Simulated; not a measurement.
# Na6H6, PBE: a self-consistent calculation at fixed positions

Program: an electronic-structure code (development build), plane waves with its own PAW datasets. The cell is a slab in vacuum. It was generated, and needn't be a real material.

## Input

Lengths are in Å, energies in eV and positions fractional. Keys for the starting density, mixing and convergence are left out.

```yaml
crystal:
  lattice:
    - [3.451719, 0.0, 0.0]
    - [1.607204, 3.040839, 0.0]
    - [0.0, 0.0, 29.723429]
  atoms:
    - { symbol: Na, position: [0.295914, 0.268265, 0.073884] }
    - { symbol: Na, position: [0.511263, 0.63529, 0.163883] }
    - { symbol: Na, position: [0.858956, 0.959847, 0.265283] }
    - { symbol: Na, position: [0.210603, 0.295803, 0.368863] }
    - { symbol: Na, position: [0.501809, 0.569161, 0.460978] }
    - { symbol: Na, position: [0.839424, 0.922958, 0.555787] }
    - { symbol: H, position: [0.626256, 0.599264, 0.028978] }
    - { symbol: H, position: [0.849849, 0.898319, 0.119982] }
    - { symbol: H, position: [0.253918, 0.240242, 0.21366] }
    - { symbol: H, position: [0.53269, 0.564483, 0.320276] }
    - { symbol: H, position: [0.954975, 0.91428, 0.407938] }
    - { symbol: H, position: [0.17252, 0.257025, 0.520935] }
kpoints:
  mp_grid: { grid: [6, 6, 1], shift: [0.0, 0.0, 0.0] }
magnetization:
  spin_polarized: false
scf:
  occupations: { method: fermi_dirac }
  lower_state_search: "off"
hamiltonian:
  pseudopotentials: { kind: paw }
  xc: pbe
basis:
  ecutwfc: 420
```

## Result

- Free energy: -9013.6642 eV per cell, -751.1387 eV per atom (its zero depends on the PAW datasets)
- Energy extrapolated to zero smearing: -9013.6231 eV per cell
- Valence electrons: 60
- k-points at the start of the run: 20
- Spin: not polarised

Electrons near each atom are the smooth valence density's integral over a sphere (radii in Å: Na 1.40, H 0.66). The spheres may overlap, only waves up to 11 Å⁻¹ are summed, and the values aren't ionic charges.

| Atom | Electrons |
|---|---|
| Na 1 | 8.27 |
| Na 2 | 8.27 |
| Na 3 | 8.21 |
| Na 4 | 8.30 |
| Na 5 | 8.23 |
| Na 6 | 8.28 |
| H 7 | 0.53 |
| H 8 | 0.63 |
| H 9 | 0.61 |
| H 10 | 0.61 |
| H 11 | 0.62 |
| H 12 | 0.61 |

Long-wave Fourier components of the smooth valence density, as its integral over the cell times exp(-iG·r), in electrons:

| h k l | d, Å | Re | Im |
|---|---|---|---|
| 0 0 1 | 29.723 | -11.7 | -29.4 |
| 0 0 2 | 14.862 | 7.14 | -6.22 |
| 0 0 3 | 9.908 | -8.66 | -5.17 |
| 0 0 4 | 7.431 | -1.14 | -7.50 |
| 0 0 5 | 5.945 | -2.49 | 1.73 |
| 0 0 6 | 4.954 | -6.70 | -5.59 |
| 0 0 7 | 4.246 | 1.90 | 2.23 |
| 0 0 8 | 3.715 | -5.98 | -2.35 |
| 0 0 9 | 3.303 | -6.07 | -10.1 |
| 1 0 0 | 3.052 | -5.48 | -1.50 |
| 0 1 0 | 3.041 | -0.69 | -0.43 |
| 1 0 1 | 3.036 | -8.23 | -1.53 |
| 1 0 -1 | 3.036 | -0.54 | -9.80 |
| 0 1 1 | 3.025 | -4.10 | -1.40 |

This state isn't known to be the ground state.
